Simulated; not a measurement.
# Al2H6, PBE: a self-consistent calculation at fixed positions

Program: an electronic-structure code (development build), plane waves with its own PAW datasets. The cell matches entry 4343801 of the Crystallography Open Database, at 0.975 times its volume per atom.

## Input

Lengths are in Å, energies in eV and positions fractional. Keys for the starting density, mixing and convergence are left out.

```yaml
crystal:
  lattice:
    - [2.206088, 3.82105, 0.0]
    - [-2.206088, 3.82105, 0.0]
    - [0.0, -2.547367, 3.901741]
  atoms:
    - { symbol: Al, position: [0.0, 0.0, 0.0] }
    - { symbol: Al, position: [0.5, 0.5, 0.5] }
    - { symbol: H, position: [0.878, 0.622, 0.75] }
    - { symbol: H, position: [0.25, 0.878, 0.75] }
    - { symbol: H, position: [0.622, 0.25, 0.75] }
    - { symbol: H, position: [0.122, 0.378, 0.25] }
    - { symbol: H, position: [0.75, 0.122, 0.25] }
    - { symbol: H, position: [0.378, 0.75, 0.25] }
kpoints:
  mp_grid: { grid: [5, 5, 5], shift: [0.0, 0.0, 0.5] }
magnetization:
  spin_polarized: false
scf:
  occupations: { method: fermi_dirac }
  lower_state_search: "off"
hamiltonian:
  pseudopotentials: { kind: paw }
  xc: pbe
basis:
  ecutwfc: 420
```

## Result

- Free energy: -1170.2347 eV per cell, -146.2793 eV per atom (its zero depends on the PAW datasets)
- Energy extrapolated to zero smearing: -1170.2347 eV per cell
- Valence electrons: 12
- k-points at the start of the run: 19
- Spin: not polarised

Electrons near each atom are the smooth valence density's integral over a sphere (radii in Å: Al 1.40, H 0.66). The spheres may overlap, only waves up to 11 Å⁻¹ are summed, and the values aren't ionic charges.

| Atom | Electrons |
|---|---|
| Al 1 | 2.54 |
| Al 2 | 2.54 |
| H 3 | 0.75 |
| H 4 | 0.75 |
| H 5 | 0.75 |
| H 6 | 0.75 |
| H 7 | 0.75 |
| H 8 | 0.75 |

Long-wave Fourier components of the smooth valence density, as its integral over the cell times exp(-iG·r), in electrons:

| h k l | d, Å | Re | Im |
|---|---|---|---|
| 0 1 -1 | 3.200 | 1.79 | 0.00 |
| 1 0 -1 | 3.200 | 1.79 | 0.00 |
| 1 1 0 | 3.200 | 1.79 | 0.00 |
| 0 1 1 | 2.323 | -0.48 | 0.00 |
| 1 0 1 | 2.323 | -0.48 | 0.00 |
| 1 1 -2 | 2.323 | -0.48 | 0.00 |
| 1 2 -1 | 2.206 | -1.68 | 0.00 |
| 1 -1 0 | 2.206 | -1.68 | 0.00 |
| 2 1 -1 | 2.206 | -1.68 | 0.00 |
| 0 0 2 | 1.951 | -3.19 | 0.00 |
| 1 2 0 | 1.920 | 2.34 | 0.00 |
| 1 2 -2 | 1.920 | -2.34 | 0.00 |
| 1 -1 1 | 1.920 | 2.34 | 0.00 |
| 1 -1 -1 | 1.920 | -2.34 | 0.00 |

This state isn't known to be the ground state.
